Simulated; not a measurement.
# Ru2Hf2, PBE: a self-consistent calculation at fixed positions

Program: an electronic-structure code (development build), plane waves with its own PAW datasets. The cell is disordered. It was generated, and needn't be a real material.

## Input

Lengths are in Å, energies in eV and positions fractional. Keys for the starting density, mixing and convergence are left out.

```yaml
crystal:
  lattice:
    - [3.932754, 0.509281, -0.220619]
    - [-0.363554, 4.658375, -0.024674]
    - [0.215952, 0.146963, 4.046627]
  atoms:
    - { symbol: Ru, position: [0.143424, 0.253761, 0.284761] }
    - { symbol: Ru, position: [0.142033, 0.693969, 0.909104] }
    - { symbol: Hf, position: [0.643417, 0.845284, 0.326945] }
    - { symbol: Hf, position: [0.654527, 0.332134, 0.73649] }
kpoints:
  mp_grid: { grid: [5, 4, 5], shift: [0.0, 0.5, 0.0] }
magnetization:
  spin_polarized: false
scf:
  occupations: { method: fermi_dirac }
  lower_state_search: "off"
hamiltonian:
  pseudopotentials: { kind: paw }
  xc: pbe
basis:
  ecutwfc: 420
```

## Result

- Free energy: -43200.2530 eV per cell, -10800.0633 eV per atom (its zero depends on the PAW datasets)
- Energy extrapolated to zero smearing: -43200.1938 eV per cell
- Valence electrons: 84
- k-points at the start of the run: 50
- Spin: not polarised

Electrons near each atom are the smooth valence density's integral over a sphere (radii in Å: Ru 1.40, Hf 1.40). The spheres may overlap, only waves up to 11 Å⁻¹ are summed, and the values aren't ionic charges.

| Atom | Electrons |
|---|---|
| Ru 1 | 15.25 |
| Ru 2 | 15.23 |
| Hf 3 | 24.10 |
| Hf 4 | 24.14 |

Long-wave Fourier components of the smooth valence density, as its integral over the cell times exp(-iG·r), in electrons:

| h k l | d, Å | Re | Im |
|---|---|---|---|
| 0 1 0 | 4.665 | -3.23 | -1.75 |
| 0 0 1 | 4.054 | -3.74 | -2.99 |
| 1 0 0 | 3.966 | -9.15 | 14.0 |
| 0 1 1 | 3.101 | 6.79 | -14.7 |
| 1 1 0 | 3.101 | -2.85 | 2.77 |
| 0 1 -1 | 3.020 | -20.1 | 23.4 |
| 1 -1 0 | 2.948 | -4.12 | 3.98 |
| 1 0 1 | 2.836 | 3.91 | -14.3 |
| 1 0 -1 | 2.834 | 14.5 | -9.04 |
| 1 1 1 | 2.485 | 0.04 | 43.7 |
| 1 1 -1 | 2.442 | 20.5 | -29.0 |
| 1 -1 -1 | 2.403 | -40.2 | 11.3 |
| 1 -1 1 | 2.366 | 22.4 | -27.7 |
| 0 2 0 | 2.332 | -25.3 | 21.0 |

This state isn't known to be the ground state.
